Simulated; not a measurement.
# PtSnHf, r2SCAN: a self-consistent calculation at fixed positions

Program: an electronic-structure code (development build), plane waves with its own PAW datasets. The cell matches entry 1522662 of the Crystallography Open Database, at 1.044 times its volume per atom.

## Input

Lengths are in Å, energies in eV and positions fractional. Keys for the starting density, mixing and convergence are left out.

```yaml
crystal:
  lattice:
    - [0.0, 3.200056, 3.200056]
    - [3.200056, 0.0, 3.200056]
    - [3.200056, 3.200056, 0.0]
  atoms:
    - { symbol: Pt, position: [0.5, 0.5, 0.5] }
    - { symbol: Sn, position: [0.0, 0.0, 0.0] }
    - { symbol: Hf, position: [0.25, 0.25, 0.25] }
kpoints:
  mp_grid: { grid: [5, 5, 5], shift: [0.0, 0.0, 0.0] }
magnetization:
  spin_polarized: false
scf:
  occupations: { method: fermi_dirac }
  lower_state_search: "off"
hamiltonian:
  pseudopotentials: { kind: paw }
  xc: r2scan
basis:
  ecutwfc: 500
```

## Result

- Free energy: -34309.3367 eV per cell, -11436.4456 eV per atom (its zero depends on the PAW datasets)
- Energy extrapolated to zero smearing: -34309.3107 eV per cell
- Valence electrons: 58
- k-points at the start of the run: 10
- Spin: not polarised

Electrons near each atom are the smooth valence density's integral over a sphere (radii in Å: Pt 1.40, Sn 1.40, Hf 1.40). The spheres may overlap, only waves up to 11 Å⁻¹ are summed, and the values aren't ionic charges.

| Atom | Electrons |
|---|---|
| Pt 1 | 17.03 |
| Sn 2 | 12.48 |
| Hf 3 | 24.14 |

Long-wave Fourier components of the smooth valence density, as its integral over the cell times exp(-iG·r), in electrons:

| h k l | d, Å | Re | Im |
|---|---|---|---|
| 0 0 1 | 3.695 | -3.25 | -19.5 |
| 0 1 0 | 3.695 | -3.25 | -19.5 |
| 1 0 0 | 3.695 | -3.25 | -19.5 |
| 1 1 1 | 3.695 | -3.25 | 19.5 |
| 0 1 1 | 3.200 | 2.02 | 0.00 |
| 1 0 1 | 3.200 | 2.02 | 0.00 |
| 1 1 0 | 3.200 | 2.02 | 0.00 |
| 0 1 -1 | 2.263 | 27.7 | 0.00 |
| 1 0 -1 | 2.263 | 27.7 | 0.00 |
| 1 1 2 | 2.263 | 27.7 | 0.00 |
| 1 2 1 | 2.263 | 27.7 | 0.00 |
| 1 -1 0 | 2.263 | 27.7 | 0.00 |
| 2 1 1 | 2.263 | 27.7 | 0.00 |
| 0 1 2 | 1.930 | -0.99 | 11.6 |

This state isn't known to be the ground state.
